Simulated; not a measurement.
# CSiPH7, PBE: a self-consistent calculation at fixed positions

Program: an electronic-structure code (development build), plane waves with its own PAW datasets. The system is an isolated atom, molecule or cluster in a periodic box.

## Input

Lengths are in Å, energies in eV and positions fractional. Keys for the starting density, mixing and convergence are left out.

```yaml
crystal:
  lattice:
    - [12.138596, 0.0, 0.0]
    - [0.0, 11.227257, 0.0]
    - [0.0, 0.0, 12.000418]
  atoms:
    - { symbol: C, position: [0.592396878, 0.563657596, 0.402936474], spin: 0.3333 }
    - { symbol: Si, position: [0.540083528, 0.468750409, 0.515110456], spin: 0.3333 }
    - { symbol: P, position: [0.368202216, 0.509613556, 0.558221504], spin: 0.3333 }
    - { symbol: H, position: [0.538937565, 0.549312914, 0.334589561] }
    - { symbol: H, position: [0.586665014, 0.653946009, 0.42158406] }
    - { symbol: H, position: [0.671362995, 0.542374114, 0.37707022] }
    - { symbol: H, position: [0.606146171, 0.491492427, 0.61666793] }
    - { symbol: H, position: [0.552085845, 0.346053991, 0.490516549] }
    - { symbol: H, position: [0.376170177, 0.505403278, 0.665410439] }
    - { symbol: H, position: [0.328637005, 0.38914158, 0.544151839] }
kpoints:
  mp_grid: { grid: [1, 1, 1], shift: [0.0, 0.0, 0.0] }
magnetization:
  spin_polarized: true
scf:
  occupations: { method: gaussian, width: 0.1985 }
hamiltonian:
  pseudopotentials: { kind: paw }
  xc: pbe
basis:
  ecutwfc: 420
total_charge: 1
```

## Result

- Free energy: -1746.7372 eV per cell, -174.6737 eV per atom (its zero depends on the PAW datasets)
- Energy extrapolated to zero smearing: -1746.7369 eV per cell
- Valence electrons: 19
- k-points at the start of the run: 1
- Spin: collinear
- Total spin moment of the cell: about 1.0 μB

Electrons near each atom are the smooth valence density's integral over a sphere (radii in Å: C 1.06, Si 1.40, P 1.39, H 0.66). The spheres may overlap, only waves up to 11 Å⁻¹ are summed, and the values aren't ionic charges. The spin moments are the program's own, from other spheres that don't overlap.

| Atom | Electrons | Spin moment, μB |
|---|---|---|
| C 1 | 4.68 | 0.01 |
| Si 2 | 4.21 | 0.01 |
| P 3 | 4.88 | 0.06 |
| H 4 | 0.90 | 0.00 |
| H 5 | 0.92 | 0.00 |
| H 6 | 0.92 | 0.00 |
| H 7 | 0.70 | 0.05 |
| H 8 | 0.74 | 0.03 |
| H 9 | 0.82 | 0.01 |
| H 10 | 0.69 | 0.00 |

Long-wave Fourier components of the smooth valence density, as its integral over the cell times exp(-iG·r), in electrons:

| h k l | d, Å | Re | Im |
|---|---|---|---|
| 1 0 0 | 12.139 | -14.5 | 0.81 |
| 0 0 1 | 12.000 | -15.6 | -0.60 |
| 0 1 0 | 11.227 | -16.6 | 0.98 |
| 1 0 1 | 8.534 | 15.4 | 0.37 |
| 1 0 -1 | 8.534 | 8.42 | -1.28 |
| 1 1 0 | 8.242 | 11.2 | -1.25 |
| 1 -1 0 | 8.242 | 13.9 | 0.29 |
| 0 1 1 | 8.199 | 15.3 | -0.16 |
| 0 1 -1 | 8.199 | 11.9 | -0.70 |
| 1 1 1 | 6.794 | -13.7 | 0.77 |
| 1 1 -1 | 6.794 | -4.82 | 0.27 |
| 1 -1 1 | 6.794 | -13.2 | -1.41 |
| 1 -1 -1 | 6.794 | -9.56 | 1.16 |
| 2 0 0 | 6.069 | 4.87 | -2.74 |

This state isn't known to be the ground state.
